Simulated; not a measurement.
# Ca2Ir2O6, PBEsol: a self-consistent calculation at fixed positions

Program: an electronic-structure code (development build), plane waves with its own PAW datasets. The cell matches entry 9010355 of the Crystallography Open Database, at 1.024 times its volume per atom.

## Input

Lengths are in Å, energies in eV and positions fractional. Keys for the starting density, mixing and convergence are left out.

```yaml
crystal:
  lattice:
    - [1.57990905, 4.97777285, 0.0]
    - [1.57990905, -4.97777285, 0.0]
    - [0.0, 0.0, -7.35356313]
  atoms:
    - { symbol: Ca, position: [0.25019, 0.74981, 0.75] }
    - { symbol: Ca, position: [0.74981, 0.25019, 0.25] }
    - { symbol: Ir, position: [0.0, 0.0, 0.0] }
    - { symbol: Ir, position: [0.0, 0.0, 0.5] }
    - { symbol: O, position: [0.92539, 0.07461, 0.75] }
    - { symbol: O, position: [0.07461, 0.92539, 0.25] }
    - { symbol: O, position: [0.62679, 0.37321, 0.94954] }
    - { symbol: O, position: [0.37321, 0.62679, 0.44954] }
    - { symbol: O, position: [0.37321, 0.62679, 0.05046] }
    - { symbol: O, position: [0.62679, 0.37321, 0.55046] }
kpoints:
  mp_grid: { grid: [6, 6, 3], shift: [0.5, 0.5, 0.5] }
magnetization:
  spin_polarized: false
scf:
  occupations: { method: methfessel_paxton, width: 0.1167 }
  lower_state_search: "off"
hamiltonian:
  pseudopotentials: { kind: paw }
  xc: pbesol
basis:
  ecutwfc: 420
```

## Result

- Free energy: -30552.8566 eV per cell, -3055.2857 eV per atom (its zero depends on the PAW datasets)
- Energy extrapolated to zero smearing: -30552.8578 eV per cell
- Valence electrons: 90
- k-points at the start of the run: 24
- Spin: not polarised

Electrons near each atom are the smooth valence density's integral over a sphere (radii in Å: Ca 1.40, Ir 1.40, O 0.95). The spheres may overlap, only waves up to 11 Å⁻¹ are summed, and the values aren't ionic charges.

| Atom | Electrons |
|---|---|
| Ca 1 | 8.60 |
| Ca 2 | 8.60 |
| Ir 3 | 16.39 |
| Ir 4 | 16.39 |
| O 5 | 5.72 |
| O 6 | 5.72 |
| O 7 | 5.66 |
| O 8 | 5.66 |
| O 9 | 5.66 |
| O 10 | 5.66 |

Long-wave Fourier components of the smooth valence density, as its integral over the cell times exp(-iG·r), in electrons:

| h k l | d, Å | Re | Im |
|---|---|---|---|
| 1 -1 0 | 4.978 | 17.6 | 0.00 |
| 1 -1 1 | 4.122 | -1.86 | 0.00 |
| 1 -1 -1 | 4.122 | 1.86 | 0.00 |
| 0 0 2 | 3.677 | 16.0 | 0.00 |
| 0 1 0 | 3.012 | 15.1 | 0.00 |
| 1 0 0 | 3.012 | 15.1 | 0.00 |
| 1 -1 2 | 2.958 | 24.8 | 0.00 |
| 1 -1 -2 | 2.958 | 24.8 | 0.00 |
| 0 1 1 | 2.787 | -2.96 | 0.00 |
| 0 1 -1 | 2.787 | 2.96 | 0.00 |
| 1 0 1 | 2.787 | 2.96 | 0.00 |
| 1 0 -1 | 2.787 | -2.96 | 0.00 |
| 2 -2 0 | 2.489 | 7.50 | 0.00 |
| 2 -2 1 | 2.357 | -6.98 | 0.00 |

This state isn't known to be the ground state.
